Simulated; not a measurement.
# GaO2Cu, a composed functional: a self-consistent calculation at fixed positions

Program: an electronic-structure code (development build), plane waves with its own PAW datasets. The cell matches entry 1537363 of the Crystallography Open Database, at 1.043 times its volume per atom.

## Input

Lengths are in Å, energies in eV and positions fractional. Keys for the starting density, mixing and convergence are left out.

```yaml
crystal:
  lattice:
    - [0.779269, -1.382975, -2.628797]
    - [0.0, 1.587412, -2.628797]
    - [5.27159, 1.382975, 2.628797]
  atoms:
    - { symbol: Ga, position: [0.5, 0.5, 0.5] }
    - { symbol: O, position: [0.11, 0.11, 0.33] }
    - { symbol: O, position: [0.89, 0.89, 0.67] }
    - { symbol: Cu, position: [0.0, 0.0, 0.0], spin: 1.0 }
kpoints:
  mp_grid: { grid: [4, 4, 2], shift: [0, 0, 0] }
magnetization:
  spin_polarized: true
scf:
  occupations: { method: methfessel_paxton, width: 0.058 }
hamiltonian:
  pseudopotentials: { kind: paw }
  xc:
    exchange: pbe
    correlation: pbe
    exx: [{ coeff: 0.297, omega: 1.167 }, { coeff: 0.072 }]
basis:
  ecutwfc: 420
```

## Result

The hybrid ran on the mesh above. Its free energy and density were then corrected to a 7×7×3 mesh, by adding the change that a PBE run showed between the two meshes.

- Free energy: -11541.7042 eV per cell, -2885.4261 eV per atom (its zero depends on the PAW datasets)
- Valence electrons: 44
- k-points at the start of the run: 14
- Spin: collinear, with every site's spin moment under 0.01 μB

Electrons near each atom are the smooth valence density's integral over a sphere (radii in Å: Ga 1.40, O 0.95, Cu 1.40). The spheres may overlap, only waves up to 11 Å⁻¹ are summed, and the values aren't ionic charges.

| Atom | Electrons |
|---|---|
| Ga 1 | 12.57 |
| O 2 | 5.77 |
| O 3 | 5.77 |
| Cu 4 | 18.68 |

Long-wave Fourier components of the smooth valence density, as its integral over the cell times exp(-iG·r), in electrons:

| h k l | d, Å | Re | Im |
|---|---|---|---|
| 0 0 1 | 5.785 | 0.68 | 0.00 |
| 0 0 2 | 2.893 | 18.5 | 0.00 |
| 1 0 0 | 2.629 | 11.6 | 0.00 |
| 1 1 -1 | 2.629 | 11.6 | 0.00 |
| 0 1 0 | 2.629 | 11.6 | 0.00 |
| 1 1 0 | 2.543 | 23.1 | 0.00 |
| 0 1 -1 | 2.543 | 23.1 | 0.00 |
| 1 0 -1 | 2.543 | 23.1 | 0.00 |
| 1 0 1 | 2.267 | 13.6 | 0.00 |
| 1 1 -2 | 2.267 | 13.6 | 0.00 |
| 0 1 1 | 2.267 | 13.6 | 0.00 |
| 0 1 -2 | 2.111 | -1.53 | 0.00 |
| 1 0 -2 | 2.111 | -1.53 | 0.00 |
| 1 1 1 | 2.111 | -1.53 | 0.00 |

This state isn't known to be the ground state.
